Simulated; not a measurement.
# F6ZnTi, r2SCAN: a self-consistent calculation at fixed positions

Program: an electronic-structure code (development build), plane waves with its own PAW datasets. The cell is a slab in vacuum. It was generated, and needn't be a real material.

## Input

Lengths are in Å, energies in eV and positions fractional. Keys for the starting density, mixing and convergence are left out.

```yaml
crystal:
  lattice:
    - [5.52068, 0.0, 0.0]
    - [2.608621, -4.567496, 0.0]
    - [0.0, 0.0, 20.44242565]
  atoms:
    - { symbol: F, position: [0.128329, 0.846176, 0.44294729] }
    - { symbol: F, position: [0.912481, 0.888161, 0.58419807] }
    - { symbol: F, position: [0.994314, 0.38995, 0.53781757] }
    - { symbol: F, position: [0.647984, 0.8726, 0.49896094] }
    - { symbol: F, position: [0.475238, 0.532122, 0.56934778] }
    - { symbol: F, position: [0.734796, 0.395903, 0.41580193] }
    - { symbol: Zn, position: [0.753136, 0.688694, 0.56814504] }
    - { symbol: Ti, position: [0.387752, 0.310842, 0.4689701] }
kpoints:
  mp_grid: { grid: [4, 4, 1], shift: [0.5, 0.5, 0.0] }
magnetization:
  spin_polarized: true
scf:
  occupations: { method: fermi_dirac }
hamiltonian:
  pseudopotentials: { kind: paw }
  xc: r2scan
efield:
  axis: 3
  dipole_correction: true
basis:
  ecutwfc: 500
```

## Result

- Free energy: -10683.4249 eV per cell, -1335.4281 eV per atom (its zero depends on the PAW datasets)
- Energy extrapolated to zero smearing: -10683.3413 eV per cell
- Valence electrons: 66
- k-points at the start of the run: 8
- Spin: collinear
- Total spin moment of the cell: about 0.0 μB

Electrons near each atom are the smooth valence density's integral over a sphere (radii in Å: F 0.96, Zn 1.40, Ti 1.40). The spheres may overlap, only waves up to 11 Å⁻¹ are summed, and the values aren't ionic charges. The spin moments are the program's own, from other spheres that don't overlap.

| Atom | Electrons | Spin moment, μB |
|---|---|---|
| F 1 | 6.54 | -0.22 |
| F 2 | 6.71 | -0.20 |
| F 3 | 6.85 | -0.07 |
| F 4 | 6.83 | -0.05 |
| F 5 | 6.62 | -0.09 |
| F 6 | 6.53 | -0.23 |
| Zn 7 | 14.05 | -0.15 |
| Ti 8 | 9.96 | 0.79 |

Long-wave Fourier components of the smooth valence density, as its integral over the cell times exp(-iG·r), in electrons:

| h k l | d, Å | Re | Im |
|---|---|---|---|
| 0 0 1 | 20.442 | -61.0 | 4.73 |
| 0 0 2 | 10.221 | 47.2 | -8.23 |
| 0 0 3 | 6.814 | -28.2 | 9.64 |
| 0 0 4 | 5.111 | 8.53 | -8.67 |
| 1 0 0 | 4.794 | -0.97 | 13.7 |
| 1 0 1 | 4.667 | -3.39 | -10.1 |
| 1 0 -1 | 4.667 | 6.15 | -13.6 |
| 1 1 0 | 4.655 | -3.57 | 3.64 |
| 0 1 0 | 4.567 | -10.3 | 8.26 |
| 1 1 1 | 4.539 | 3.46 | -8.68 |
| 1 1 -1 | 4.539 | 5.45 | 1.43 |
| 0 1 1 | 4.458 | 2.37 | -8.13 |
| 0 1 -1 | 4.458 | 16.2 | -6.25 |
| 1 0 2 | 4.340 | 6.43 | 3.88 |

This state isn't known to be the ground state.
